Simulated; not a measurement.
# CaCoO3, a composed functional: a self-consistent calculation at fixed positions

Program: an electronic-structure code (development build), plane waves with its own PAW datasets. The cell is a known structure type with other elements put in, at an estimated volume. It was generated, and needn't be a real material.

## Input

Lengths are in Å, energies in eV and positions fractional. Keys for the starting density, mixing and convergence are left out.

```yaml
crystal:
  lattice:
    - [3.79915407, 0.0, 0.0]
    - [0.0, 3.79915407, 0.0]
    - [0.0, 0.0, 3.79915407]
  atoms:
    - { symbol: Ca, position: [0.0, 0.0, 0.0] }
    - { symbol: Co, position: [0.5, 0.5, 0.5], spin: 3.0 }
    - { symbol: O, position: [0.0, 0.5, 0.5] }
    - { symbol: O, position: [0.5, 0.0, 0.5] }
    - { symbol: O, position: [0.5, 0.5, 0.0] }
kpoints:
  mp_grid: { grid: [5, 5, 5], shift: [0, 0, 0] }
magnetization:
  spin_polarized: true
scf:
  occupations: { method: fermi_dirac }
hamiltonian:
  pseudopotentials: { kind: paw }
  xc:
    exchange: pbe
    correlation: pbe
    exx: [{ coeff: 0.286, omega: 0.872 }, { coeff: 0.14 }]
basis:
  ecutwfc: 420
```

## Result

- Free energy: -8644.0716 eV per cell, -1728.8143 eV per atom (its zero depends on the PAW datasets)
- Energy extrapolated to zero smearing: -8644.0643 eV per cell
- Valence electrons: 45
- k-points at the start of the run: 10
- Spin: collinear
- Total spin moment of the cell: about 3.0 μB

Electrons near each atom are the smooth valence density's integral over a sphere (radii in Å: Ca 1.40, Co 1.39, O 0.95). The spheres may overlap, only waves up to 11 Å⁻¹ are summed, and the values aren't ionic charges. The spin moments are the program's own, from other spheres that don't overlap.

| Atom | Electrons | Spin moment, μB |
|---|---|---|
| Ca 1 | 8.35 | 0.00 |
| Co 2 | 17.65 | 2.62 |
| O 3 | 5.70 | 0.12 |
| O 4 | 5.69 | -0.05 |
| O 5 | 5.70 | 0.12 |

Long-wave Fourier components of the smooth valence density, as the integral over the cell of the density times exp(-iG·r), in electrons:

| h k l | d, Å | Re | Im |
|---|---|---|---|
| 0 0 1 | 3.799 | -12.0 | 0.00 |
| 0 1 0 | 3.799 | -11.9 | 0.00 |
| 1 0 0 | 3.799 | -12.0 | 0.00 |
| 0 1 1 | 2.686 | 12.4 | 0.00 |
| 0 1 -1 | 2.686 | 12.4 | 0.00 |
| 1 0 1 | 2.686 | 12.3 | 0.00 |
| 1 0 -1 | 2.686 | 12.5 | 0.00 |
| 1 1 0 | 2.686 | 12.4 | 0.00 |
| 1 -1 0 | 2.686 | 12.4 | 0.00 |
| 1 1 1 | 2.193 | 4.15 | 0.00 |
| 1 1 -1 | 2.193 | 4.10 | 0.00 |
| 1 -1 1 | 2.193 | 4.15 | 0.00 |
| 1 -1 -1 | 2.193 | 4.10 | 0.00 |
| 0 0 2 | 1.900 | 20.7 | 0.00 |

This state isn't known to be the ground state. A hybrid can settle in a wrong state on a partly filled d or f shell, so these values are doubtful.
